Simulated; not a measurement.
# PbYPd2, HSE06: a self-consistent calculation at fixed positions

Program: an electronic-structure code (development build), plane waves with its own PAW datasets. The cell is a known structure type with other elements put in, at an estimated volume. It was generated, and needn't be a real material.

## Input

Lengths are in Å, energies in eV and positions fractional. Keys for the starting density, mixing and convergence are left out.

```yaml
crystal:
  lattice:
    - [0.0, 3.379817, 3.379817]
    - [3.379817, 0.0, 3.379817]
    - [3.379817, 3.379817, 0.0]
  atoms:
    - { symbol: Pb, position: [0.0, 0.0, 0.0] }
    - { symbol: "Y", position: [0.5, 0.5, 0.5] }
    - { symbol: Pd, position: [0.25, 0.25, 0.25] }
    - { symbol: Pd, position: [0.75, 0.75, 0.75] }
kpoints:
  mp_grid: { grid: [3, 3, 3], shift: [0, 0, 0] }
magnetization:
  spin_polarized: false
scf:
  occupations: { method: fermi_dirac }
hamiltonian:
  pseudopotentials: { kind: paw }
  xc: hse06
basis:
  ecutwfc: 420
```

## Result

The hybrid ran on the mesh above. Its free energy and density were then corrected to a 5×5×5 mesh, by adding the change that a PBE run showed between the two meshes.

- Free energy: -29715.1886 eV per cell, -7428.7971 eV per atom (its zero depends on the PAW datasets)
- Valence electrons: 61
- k-points at the start of the run: 4
- Spin: not polarised

Electrons near each atom are the smooth valence density's integral over a sphere (radii in Å: Pb 1.40, Y 1.40, Pd 1.40). The spheres may overlap, only waves up to 11 Å⁻¹ are summed, and the values aren't ionic charges.

| Atom | Electrons |
|---|---|
| Pb 1 | 12.20 |
| Y 2 | 8.90 |
| Pd 3 | 17.39 |
| Pd 4 | 17.39 |

Long-wave Fourier components of the smooth valence density, as its integral over the cell times exp(-iG·r), in electrons:

| h k l | d, Å | Re | Im |
|---|---|---|---|
| 0 0 1 | 3.903 | 2.70 | 0.00 |
| 0 1 0 | 3.903 | 2.70 | 0.00 |
| 1 0 0 | 3.903 | 2.70 | 0.00 |
| 1 1 1 | 3.903 | 2.70 | 0.00 |
| 0 1 1 | 3.380 | -11.2 | 0.00 |
| 1 0 1 | 3.380 | -11.2 | 0.00 |
| 1 1 0 | 3.380 | -11.2 | 0.00 |
| 0 1 -1 | 2.390 | 28.3 | 0.00 |
| 1 0 -1 | 2.390 | 28.3 | 0.00 |
| 1 1 2 | 2.390 | 28.3 | 0.00 |
| 1 2 1 | 2.390 | 28.3 | 0.00 |
| 1 -1 0 | 2.390 | 28.3 | 0.00 |
| 2 1 1 | 2.390 | 28.3 | 0.00 |
| 0 1 2 | 2.038 | 1.46 | 0.00 |

This state isn't known to be the ground state.
